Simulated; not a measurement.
# BaCrO3, PBE0: a self-consistent calculation at fixed positions

Program: an electronic-structure code (development build), plane waves with its own PAW datasets. The cell is a known structure type with other elements put in, at an estimated volume. It was generated, and needn't be a real material.

## Input

Lengths are in Å, energies in eV and positions fractional. Keys for the starting density, mixing and convergence are left out.

```yaml
crystal:
  lattice:
    - [4.0034732, 0.0, 0.0]
    - [0.0, 4.0034732, 0.0]
    - [0.0, 0.0, 4.02169037]
  atoms:
    - { symbol: Ba, position: [0.0, 0.0, 0.0], spin: 0.0 }
    - { symbol: Cr, position: [0.5, 0.5, 0.49], spin: 3.0 }
    - { symbol: O, position: [0.5, 0.5, 0.019], spin: 0.0 }
    - { symbol: O, position: [0.5, 0.0, 0.517], spin: 0.0 }
    - { symbol: O, position: [0.0, 0.5, 0.517], spin: 0.0 }
kpoints:
  mp_grid: { grid: [5, 5, 5], shift: [0, 0, 0] }
magnetization:
  spin_polarized: true
scf:
  occupations: { method: fermi_dirac }
hamiltonian:
  pseudopotentials: { kind: paw }
  xc: pbe0
basis:
  ecutwfc: 420
```

## Result

- Free energy: -11035.7751 eV per cell, -2207.1550 eV per atom (its zero depends on the PAW datasets)
- Energy extrapolated to zero smearing: -11035.7750 eV per cell
- Valence electrons: 42
- k-points at the start of the run: 18
- Spin: collinear
- Total spin moment of the cell: about 2.0 μB

Electrons near each atom are the smooth valence density's integral over a sphere (radii in Å: Ba 1.40, Cr 1.40, O 0.95). The spheres may overlap, only waves up to 11 Å⁻¹ are summed, and the values aren't ionic charges. The spin moments are the program's own, from other spheres that don't overlap.

| Atom | Electrons | Spin moment, μB |
|---|---|---|
| Ba 1 | 7.41 | 0.00 |
| Cr 2 | 13.79 | 1.77 |
| O 3 | 5.69 | -0.06 |
| O 4 | 5.69 | -0.02 |
| O 5 | 5.69 | -0.02 |

Long-wave Fourier components of the smooth valence density, as the integral over the cell of the density times exp(-iG·r), in electrons:

| h k l | d, Å | Re | Im |
|---|---|---|---|
| 0 0 1 | 4.022 | -10.5 | -0.20 |
| 0 1 0 | 4.003 | -10.5 | 0.00 |
| 1 0 0 | 4.003 | -10.5 | 0.00 |
| 0 1 1 | 2.837 | 7.52 | 1.10 |
| 0 1 -1 | 2.837 | 7.47 | -1.10 |
| 1 0 1 | 2.837 | 7.47 | 1.10 |
| 1 0 -1 | 2.837 | 7.52 | -1.10 |
| 1 1 0 | 2.831 | 7.40 | 0.00 |
| 1 -1 0 | 2.831 | 7.49 | 0.00 |
| 1 1 1 | 2.315 | 5.13 | -1.72 |
| 1 1 -1 | 2.315 | 5.13 | 1.72 |
| 1 -1 1 | 2.315 | 5.13 | -1.71 |
| 1 -1 -1 | 2.315 | 5.13 | 1.71 |
| 0 0 2 | 2.011 | 16.4 | -1.20 |

This state isn't known to be the ground state. A hybrid can settle in a wrong state on a partly filled d or f shell, so these values are doubtful.
